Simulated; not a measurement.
# As4Na4Li4, PBE: a self-consistent calculation at fixed positions

Program: an electronic-structure code (development build), plane waves with its own PAW datasets. The cell is a known structure type with other elements put in, at an estimated volume. It was generated, and needn't be a real material.

## Input

Lengths are in Å, energies in eV and positions fractional. Keys for the starting density, mixing and convergence are left out.

```yaml
crystal:
  lattice:
    - [7.18074, 0.0, 0.0]
    - [0.0, 4.241124, 0.0]
    - [0.0, 0.0, 7.551244]
  atoms:
    - { symbol: As, position: [0.27496, 0.25, 0.40622] }
    - { symbol: As, position: [0.22504, 0.75, 0.90622] }
    - { symbol: As, position: [0.77496, 0.25, 0.09378] }
    - { symbol: As, position: [0.72504, 0.75, 0.59378] }
    - { symbol: Na, position: [0.00642, 0.25, 0.70636] }
    - { symbol: Na, position: [0.49358, 0.75, 0.20636] }
    - { symbol: Na, position: [0.50642, 0.25, 0.79364] }
    - { symbol: Na, position: [0.99358, 0.75, 0.29364] }
    - { symbol: Li, position: [0.157, 0.25, 0.074] }
    - { symbol: Li, position: [0.343, 0.75, 0.574] }
    - { symbol: Li, position: [0.657, 0.25, 0.426] }
    - { symbol: Li, position: [0.843, 0.75, 0.926] }
kpoints:
  mp_grid: { grid: [3, 4, 3], shift: [0.5, 0.0, 0.0] }
magnetization:
  spin_polarized: false
scf:
  occupations: { method: fermi_dirac }
  lower_state_search: "off"
hamiltonian:
  pseudopotentials: { kind: paw }
  xc: pbe
basis:
  ecutwfc: 420
```

## Result

- Free energy: -26193.4952 eV per cell, -2182.7913 eV per atom (its zero depends on the PAW datasets)
- Energy extrapolated to zero smearing: -26193.3485 eV per cell
- Valence electrons: 108
- k-points at the start of the run: 12
- Spin: not polarised

Electrons near each atom are the smooth valence density's integral over a sphere (radii in Å: As 1.40, Na 1.40, Li 1.40). The spheres may overlap, only waves up to 11 Å⁻¹ are summed, and the values aren't ionic charges.

| Atom | Electrons |
|---|---|
| As 1 | 13.96 |
| As 2 | 13.96 |
| As 3 | 13.96 |
| As 4 | 13.96 |
| Na 5 | 8.33 |
| Na 6 | 8.33 |
| Na 7 | 8.33 |
| Na 8 | 8.33 |
| Li 9 | 2.88 |
| Li 10 | 2.88 |
| Li 11 | 2.88 |
| Li 12 | 2.88 |

Long-wave Fourier components of the smooth valence density, as its integral over the cell times exp(-iG·r), in electrons:

| h k l | d, Å | Re | Im |
|---|---|---|---|
| 1 0 1 | 5.204 | 3.02 | 0.00 |
| 1 0 -1 | 5.204 | 3.02 | 0.00 |
| 0 0 2 | 3.776 | -2.06 | 0.00 |
| 0 1 1 | 3.698 | -1.38 | 0.00 |
| 0 1 -1 | 3.698 | 1.38 | 0.00 |
| 2 0 0 | 3.590 | -17.6 | 0.00 |
| 1 0 2 | 3.342 | 33.5 | 0.00 |
| 1 0 -2 | 3.342 | -33.5 | 0.00 |
| 1 1 1 | 3.288 | 29.5 | 0.00 |
| 1 1 -1 | 3.288 | 29.5 | 0.00 |
| 1 -1 1 | 3.288 | -29.5 | 0.00 |
| 1 -1 -1 | 3.288 | -29.5 | 0.00 |
| 2 0 1 | 3.243 | 6.25 | 0.00 |
| 2 0 -1 | 3.243 | -6.25 | 0.00 |

This state isn't known to be the ground state.
